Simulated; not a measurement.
# BaTiO6C2, a composed functional: a self-consistent calculation at fixed positions

Program: an electronic-structure code (development build), plane waves with its own PAW datasets. The cell is a known structure type with other elements put in, at an estimated volume. It was generated, and needn't be a real material.

## Input

Lengths are in Å, energies in eV and positions fractional. Keys for the starting density, mixing and convergence are left out.

```yaml
crystal:
  lattice:
    - [4.98942555, 0.0, 0.0]
    - [-2.49471327, 4.32096968, 0.0]
    - [-2.49471327, 1.44031957, 5.56205637]
  atoms:
    - { symbol: Ba, position: [0.5, 0.5, 0.5] }
    - { symbol: Ti, position: [0.0, 0.0, 0.0] }
    - { symbol: O, position: [0.1114, 0.44942, 0.77334] }
    - { symbol: O, position: [0.55058, 0.88864, 0.77334] }
    - { symbol: O, position: [0.11136, 0.8886, 0.77334] }
    - { symbol: O, position: [0.44942, 0.1114, 0.22666] }
    - { symbol: O, position: [0.88864, 0.55058, 0.22666] }
    - { symbol: O, position: [0.8886, 0.11136, 0.22666] }
    - { symbol: C, position: [0.26077, 0.73923, 0.78231] }
    - { symbol: C, position: [0.73923, 0.26077, 0.21769] }
kpoints:
  mp_grid: { grid: [4, 4, 3], shift: [0.0, 0.0, 0.0] }
magnetization:
  spin_polarized: false
scf:
  occupations: { method: fermi_dirac, width: 0.0275 }
  lower_state_search: "off"
hamiltonian:
  pseudopotentials: { kind: paw }
  xc: { exchange: r2scan, correlation: pbesol }
basis:
  ecutwfc: 500
```

## Result

- Free energy: -12411.9232 eV per cell, -1241.1923 eV per atom (its zero depends on the PAW datasets)
- Energy extrapolated to zero smearing: -12411.9114 eV per cell
- Valence electrons: 66
- k-points at the start of the run: 17
- Spin: not polarised

Electrons near each atom are the smooth valence density's integral over a sphere (radii in Å: Ba 1.40, Ti 1.40, O 0.95, C 1.06). The spheres may overlap, only waves up to 11 Å⁻¹ are summed, and the values aren't ionic charges.

| Atom | Electrons |
|---|---|
| Ba 1 | 7.33 |
| Ti 2 | 11.41 |
| O 3 | 6.08 |
| O 4 | 6.08 |
| O 5 | 6.08 |
| O 6 | 6.08 |
| O 7 | 6.08 |
| O 8 | 6.08 |
| C 9 | 6.24 |
| C 10 | 6.24 |

Long-wave Fourier components of the smooth valence density, as its integral over the cell times exp(-iG·r), in electrons:

| h k l | d, Å | Re | Im |
|---|---|---|---|
| 0 0 1 | 5.562 | 9.25 | 0.00 |
| 1 -1 -1 | 4.183 | 9.29 | 0.00 |
| 0 1 0 | 4.183 | 9.28 | 0.00 |
| 1 0 0 | 4.183 | 9.28 | 0.00 |
| 0 1 1 | 3.837 | -0.40 | 0.00 |
| 1 0 -1 | 3.837 | -0.40 | 0.00 |
| 1 -1 0 | 3.837 | -0.40 | 0.00 |
| 0 1 -1 | 3.001 | 24.0 | 0.00 |
| 1 0 1 | 3.001 | 24.0 | 0.00 |
| 1 -1 -2 | 3.001 | 24.0 | 0.00 |
| 0 0 2 | 2.781 | -18.3 | 0.00 |
| 0 1 2 | 2.641 | -4.16 | 0.00 |
| 1 0 -2 | 2.641 | -4.16 | 0.00 |
| 1 -1 1 | 2.641 | -4.16 | 0.00 |

This state isn't known to be the ground state.
